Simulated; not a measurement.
# Pd2Yb2In4, PBE: a self-consistent calculation at fixed positions

Program: an electronic-structure code (development build), plane waves with its own PAW datasets. The cell is a known structure type with other elements put in, then strained and with its atoms displaced. It was generated, and needn't be a real material.

## Input

Lengths are in Å, energies in eV and positions fractional. Keys for the starting density, mixing and convergence are left out.

```yaml
crystal:
  lattice:
    - [4.409549, -0.069341, 0.002391]
    - [2.287935, -5.265716, -0.018105]
    - [-0.004208, -0.028328, -7.56825]
  atoms:
    - { symbol: Pd, position: [0.756526, 0.4308, 0.740211] }
    - { symbol: Pd, position: [0.234479, 0.563438, 0.244481] }
    - { symbol: Yb, position: [0.078909, 0.875255, 0.781923] }
    - { symbol: Yb, position: [0.935345, 0.13229, 0.244429] }
    - { symbol: In, position: [0.350356, 0.335073, 0.987361] }
    - { symbol: In, position: [0.627099, 0.722969, 0.457847] }
    - { symbol: In, position: [0.63189, 0.72138, 0.046669] }
    - { symbol: In, position: [0.377723, 0.308149, 0.525014] }
kpoints:
  mp_grid: { grid: [5, 4, 3], shift: [0.5, 0.5, 0.0] }
magnetization:
  spin_polarized: false
scf:
  occupations: { method: fermi_dirac }
  lower_state_search: "off"
hamiltonian:
  pseudopotentials: { kind: paw }
  xc: pbe
basis:
  ecutwfc: 420
```

## Result

- Free energy: -63930.3191 eV per cell, -7991.2899 eV per atom (its zero depends on the PAW datasets)
- Energy extrapolated to zero smearing: -63930.1747 eV per cell
- Valence electrons: 136
- k-points at the start of the run: 30
- Spin: not polarised

Electrons near each atom are the smooth valence density's integral over a sphere (radii in Å: Pd 1.40, Yb 1.40, In 1.40). The spheres may overlap, only waves up to 11 Å⁻¹ are summed, and the values aren't ionic charges.

| Atom | Electrons |
|---|---|
| Pd 1 | 17.40 |
| Pd 2 | 17.69 |
| Yb 3 | 22.03 |
| Yb 4 | 22.06 |
| In 5 | 11.79 |
| In 6 | 11.57 |
| In 7 | 11.64 |
| In 8 | 11.64 |

Long-wave Fourier components of the smooth valence density, as its integral over the cell times exp(-iG·r), in electrons:

| h k l | d, Å | Re | Im |
|---|---|---|---|
| 0 0 1 | 7.568 | 4.79 | -4.16 |
| 0 1 0 | 5.229 | -12.7 | 0.66 |
| 0 1 1 | 4.317 | -6.81 | 3.98 |
| 0 1 -1 | 4.287 | 10.7 | 2.75 |
| 1 1 0 | 4.109 | 26.6 | 0.21 |
| 1 0 0 | 4.017 | 10.8 | -1.93 |
| 0 0 2 | 3.784 | -29.8 | 1.52 |
| 1 1 1 | 3.614 | 10.4 | 5.93 |
| 1 1 -1 | 3.608 | -2.94 | -1.56 |
| 1 0 -1 | 3.554 | 10.8 | -3.76 |
| 1 0 1 | 3.542 | -0.75 | -3.50 |
| 0 1 2 | 3.076 | -15.7 | 7.61 |
| 0 1 -2 | 3.055 | -2.54 | -4.89 |
| 1 1 2 | 2.786 | -50.0 | 9.69 |

This state isn't known to be the ground state.
